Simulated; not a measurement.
# Ti2S6Ba2, r2SCAN with spin-orbit coupling: a self-consistent calculation at fixed positions

Program: an electronic-structure code (development build), plane waves with its own PAW datasets. The cell matches entry 7221351 of the Crystallography Open Database, at 0.972 times its volume per atom.

## Input

Lengths are in Å, energies in eV and positions fractional. Keys for the starting density, mixing and convergence are left out.

```yaml
crystal:
  lattice:
    - [6.692865, 0.0, 0.0]
    - [-3.346433, 5.796194, 0.0]
    - [0.0, 0.0, 5.743818]
  atoms:
    - { symbol: Ti, position: [0.0, 0.0, 0.0] }
    - { symbol: Ti, position: [0.0, 0.0, 0.5] }
    - { symbol: S, position: [0.1655, 0.331, 0.25] }
    - { symbol: S, position: [0.8345, 0.1655, 0.75] }
    - { symbol: S, position: [0.669, 0.8345, 0.25] }
    - { symbol: S, position: [0.8345, 0.669, 0.75] }
    - { symbol: S, position: [0.1655, 0.8345, 0.25] }
    - { symbol: S, position: [0.331, 0.1655, 0.75] }
    - { symbol: Ba, position: [0.3333, 0.6667, 0.75] }
    - { symbol: Ba, position: [0.6666, 0.3333, 0.25] }
kpoints:
  mp_grid: { grid: [3, 3, 3], shift: [0.0, 0.0, 0.0] }
magnetization:
  noncollinear: true
  spin_orbit: true
scf:
  occupations: { method: fermi_dirac, width: 0.0131 }
hamiltonian:
  pseudopotentials: { kind: paw_fr }
  xc: r2scan
basis:
  ecutwfc: 500
```

## Result

- Free energy: -22361.6212 eV per cell, -2236.1621 eV per atom (its zero depends on the PAW datasets)
- Energy extrapolated to zero smearing: -22361.6212 eV per cell
- Valence electrons: 80
- k-points at the start of the run: 8
- Spin: spinor wavefunctions, with every site's spin moment under 0.01 μB

Electrons near each atom are the smooth valence density's integral over a sphere (radii in Å: Ti 1.40, S 1.32, Ba 1.40). The spheres may overlap, only waves up to 11 Å⁻¹ are summed, and the values aren't ionic charges.

| Atom | Electrons |
|---|---|
| Ti 1 | 11.20 |
| Ti 2 | 11.20 |
| S 3 | 5.45 |
| S 4 | 5.45 |
| S 5 | 5.45 |
| S 6 | 5.45 |
| S 7 | 5.45 |
| S 8 | 5.45 |
| Ba 9 | 7.30 |
| Ba 10 | 7.30 |

Long-wave Fourier components of the smooth valence density, as its integral over the cell times exp(-iG·r), in electrons:

| h k l | d, Å | Re | Im |
|---|---|---|---|
| 0 1 0 | 5.796 | 18.4 | 0.00 |
| 1 0 0 | 5.796 | 18.4 | 0.00 |
| 1 -1 0 | 5.796 | 18.4 | 0.00 |
| 0 1 1 | 4.080 | -2.42 | 0.00 |
| 0 1 -1 | 4.080 | 2.42 | 0.00 |
| 1 0 1 | 4.080 | 2.42 | 0.00 |
| 1 0 -1 | 4.080 | -2.42 | 0.00 |
| 1 -1 1 | 4.080 | -2.42 | 0.00 |
| 1 -1 -1 | 4.080 | 2.42 | 0.00 |
| 1 1 0 | 3.346 | 17.3 | 0.00 |
| 1 -2 0 | 3.346 | 17.3 | 0.00 |
| 2 -1 0 | 3.346 | 17.3 | 0.01 |
| 0 2 0 | 2.898 | 3.32 | 0.00 |
| 2 0 0 | 2.898 | 3.32 | 0.00 |

This state isn't known to be the ground state.
